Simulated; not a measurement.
# O16W4K8, PBE: a self-consistent calculation at fixed positions

Program: an electronic-structure code (development build), plane waves with its own PAW datasets. The cell is disordered. It was generated, and needn't be a real material.

## Input

Lengths are in Å, energies in eV and positions fractional. Keys for the starting density, mixing and convergence are left out.

```yaml
crystal:
  lattice:
    - [7.976791, -0.63162, -0.692629]
    - [1.315615, 8.089692, -0.759854]
    - [-1.610057, 1.946574, 8.094168]
  atoms:
    - { symbol: O, position: [0.739652, 0.972396, 0.706876] }
    - { symbol: O, position: [0.364536, 0.220366, 0.512565] }
    - { symbol: O, position: [0.913634, 0.691229, 0.310995] }
    - { symbol: O, position: [0.206887, 0.171846, 0.321556] }
    - { symbol: W, position: [0.928211, 0.911184, 0.542273] }
    - { symbol: W, position: [0.54259, 0.480207, 0.919308] }
    - { symbol: W, position: [0.911429, 0.499906, 0.908609] }
    - { symbol: W, position: [0.337115, 0.747149, 0.030306] }
    - { symbol: O, position: [0.39856, 0.25659, 0.001703] }
    - { symbol: O, position: [0.13886, 0.899917, 0.392109] }
    - { symbol: O, position: [0.114806, 0.380404, 0.334622] }
    - { symbol: O, position: [0.583945, 0.142786, 0.474938] }
    - { symbol: O, position: [0.164394, 0.299815, 0.548729] }
    - { symbol: O, position: [0.662672, 0.681902, 0.267642] }
    - { symbol: O, position: [0.390373, 0.040309, 0.055999] }
    - { symbol: O, position: [0.421064, 0.009969, 0.479362] }
    - { symbol: O, position: [0.19326, 0.54176, 0.881884] }
    - { symbol: O, position: [0.041052, 0.140856, 0.424759] }
    - { symbol: O, position: [0.399454, 0.92183, 0.248928] }
    - { symbol: O, position: [0.231384, 0.791596, 0.258846] }
    - { symbol: K, position: [0.297453, 0.021752, 0.735024] }
    - { symbol: K, position: [0.719897, 0.158124, 0.208822] }
    - { symbol: K, position: [0.714691, 0.823382, 0.990819] }
    - { symbol: K, position: [0.42405, 0.434936, 0.300407] }
    - { symbol: K, position: [0.859431, 0.289712, 0.602937] }
    - { symbol: K, position: [0.611949, 0.713779, 0.561554] }
    - { symbol: K, position: [0.048366, 0.096539, 0.017673] }
    - { symbol: K, position: [0.213233, 0.603046, 0.575266] }
kpoints:
  mp_grid: { grid: [3, 3, 3], shift: [0.5, 0.0, 0.5] }
magnetization:
  spin_polarized: false
scf:
  occupations: { method: cold, width: 0.043 }
  lower_state_search: "off"
hamiltonian:
  pseudopotentials: { kind: paw }
  xc: pbe
basis:
  ecutwfc: 420
```

## Result

- Free energy: -62858.1096 eV per cell, -2244.9325 eV per atom (its zero depends on the PAW datasets)
- Energy extrapolated to zero smearing: -62858.1098 eV per cell
- Valence electrons: 224
- k-points at the start of the run: 14
- Spin: not polarised

Electrons near each atom are the smooth valence density's integral over a sphere (radii in Å: O 0.95, W 1.40, K 1.40). The spheres may overlap, only waves up to 11 Å⁻¹ are summed, and the values aren't ionic charges.

| Atom | Electrons |
|---|---|
| O 1 | 5.38 |
| O 2 | 5.32 |
| O 3 | 5.25 |
| O 4 | 5.27 |
| W 5 | 11.79 |
| W 6 | 11.87 |
| W 7 | 11.87 |
| W 8 | 11.84 |
| O 9 | 5.38 |
| O 10 | 5.35 |
| O 11 | 5.29 |
| O 12 | 5.34 |
| O 13 | 5.38 |
| O 14 | 5.31 |
| O 15 | 5.38 |
| O 16 | 5.29 |
| O 17 | 5.41 |
| O 18 | 5.36 |
| O 19 | 5.30 |
| O 20 | 5.35 |
| K 21 | 7.94 |
| K 22 | 7.89 |
| K 23 | 7.92 |
| K 24 | 7.90 |
| K 25 | 7.90 |
| K 26 | 7.90 |
| K 27 | 7.85 |
| K 28 | 7.92 |

Long-wave Fourier components of the smooth valence density, as its integral over the cell times exp(-iG·r), in electrons:

| h k l | d, Å | Re | Im |
|---|---|---|---|
| 0 1 0 | 8.118 | 13.2 | 2.41 |
| 0 0 1 | 8.038 | -11.2 | -13.4 |
| 1 0 0 | 7.627 | -6.28 | -21.9 |
| 1 0 -1 | 6.618 | -5.29 | -3.83 |
| 0 1 1 | 6.157 | -22.1 | 1.09 |
| 1 1 0 | 5.947 | -6.59 | -8.92 |
| 0 1 -1 | 5.351 | -23.9 | 23.3 |
| 1 -1 0 | 5.238 | 8.36 | -0.13 |
| 1 -1 -1 | 5.142 | -5.41 | -2.63 |
| 1 1 -1 | 5.117 | 11.1 | -9.62 |
| 1 0 1 | 4.851 | -30.3 | 9.49 |
| 1 1 1 | 4.503 | 3.29 | -15.2 |
| 1 0 -2 | 4.102 | -9.44 | -12.3 |
| 0 2 0 | 4.059 | 3.34 | -6.27 |

This state isn't known to be the ground state.
